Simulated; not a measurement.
# Sb6Cu2Hf4, r2SCAN: a self-consistent calculation at fixed positions

Program: an electronic-structure code (development build), plane waves with its own PAW datasets. The cell is strained, with displaced atoms. It was generated, and needn't be a real material.

## Input

Lengths are in Å, energies in eV and positions fractional. Keys for the starting density, mixing and convergence are left out.

```yaml
crystal:
  lattice:
    - [7.925414, -0.052922, -0.226233]
    - [-0.026461, 3.701005, -0.004735]
    - [-0.24791, -0.010377, 8.698628]
  atoms:
    - { symbol: Sb, position: [0.23631, 0.468255, 0.9867] }
    - { symbol: Sb, position: [0.742953, 0.487084, 0.980191] }
    - { symbol: Cu, position: [0.01814, 0.029596, 0.024832] }
    - { symbol: Cu, position: [0.516797, 0.977953, 0.011218] }
    - { symbol: Hf, position: [0.984866, 0.497939, 0.735552] }
    - { symbol: Hf, position: [0.488854, 0.493556, 0.716328] }
    - { symbol: Hf, position: [0.266449, 0.066451, 0.262251] }
    - { symbol: Hf, position: [0.753072, 0.023353, 0.257916] }
    - { symbol: Sb, position: [0.98661, 0.480925, 0.363013] }
    - { symbol: Sb, position: [0.511498, 0.481912, 0.377466] }
    - { symbol: Sb, position: [0.261941, 0.986228, 0.627561] }
    - { symbol: Sb, position: [0.750846, 0.035012, 0.611474] }
kpoints:
  mp_grid: { grid: [3, 5, 2], shift: [0.0, 0.0, 0.0] }
magnetization:
  spin_polarized: false
scf:
  occupations: { method: fermi_dirac, width: 0.0491 }
  lower_state_search: "off"
hamiltonian:
  pseudopotentials: { kind: paw }
  xc: r2scan
basis:
  ecutwfc: 500
```

## Result

- Free energy: -115191.9129 eV per cell, -9599.3261 eV per atom (its zero depends on the PAW datasets)
- Energy extrapolated to zero smearing: -115191.8889 eV per cell
- Valence electrons: 232
- k-points at the start of the run: 16
- Spin: not polarised

Electrons near each atom are the smooth valence density's integral over a sphere (radii in Å: Sb 1.40, Cu 1.40, Hf 1.40). The spheres may overlap, only waves up to 11 Å⁻¹ are summed, and the values aren't ionic charges.

| Atom | Electrons |
|---|---|
| Sb 1 | 13.31 |
| Sb 2 | 13.32 |
| Cu 3 | 18.67 |
| Cu 4 | 18.58 |
| Hf 5 | 23.96 |
| Hf 6 | 24.08 |
| Hf 7 | 23.97 |
| Hf 8 | 24.08 |
| Sb 9 | 13.35 |
| Sb 10 | 13.42 |
| Sb 11 | 13.39 |
| Sb 12 | 13.37 |

Long-wave Fourier components of the smooth valence density, as its integral over the cell times exp(-iG·r), in electrons:

| h k l | d, Å | Re | Im |
|---|---|---|---|
| 0 0 1 | 8.688 | 14.2 | -3.09 |
| 1 0 0 | 7.915 | -2.52 | 2.80 |
| 1 0 -1 | 6.025 | 3.49 | -1.06 |
| 1 0 1 | 5.692 | 5.92 | -2.25 |
| 0 0 2 | 4.344 | -26.9 | -9.87 |
| 2 0 0 | 3.958 | 9.82 | 3.73 |
| 1 0 -2 | 3.903 | 0.39 | -1.43 |
| 1 0 2 | 3.720 | -3.86 | 3.25 |
| 0 1 0 | 3.701 | 8.64 | -19.3 |
| 2 0 -1 | 3.682 | 11.0 | -54.0 |
| 2 0 1 | 3.526 | 5.09 | 29.4 |
| 0 1 -1 | 3.409 | 23.8 | 50.6 |
| 0 1 1 | 3.401 | 3.13 | -50.4 |
| 1 -1 0 | 3.370 | 0.85 | 3.04 |

This state isn't known to be the ground state.
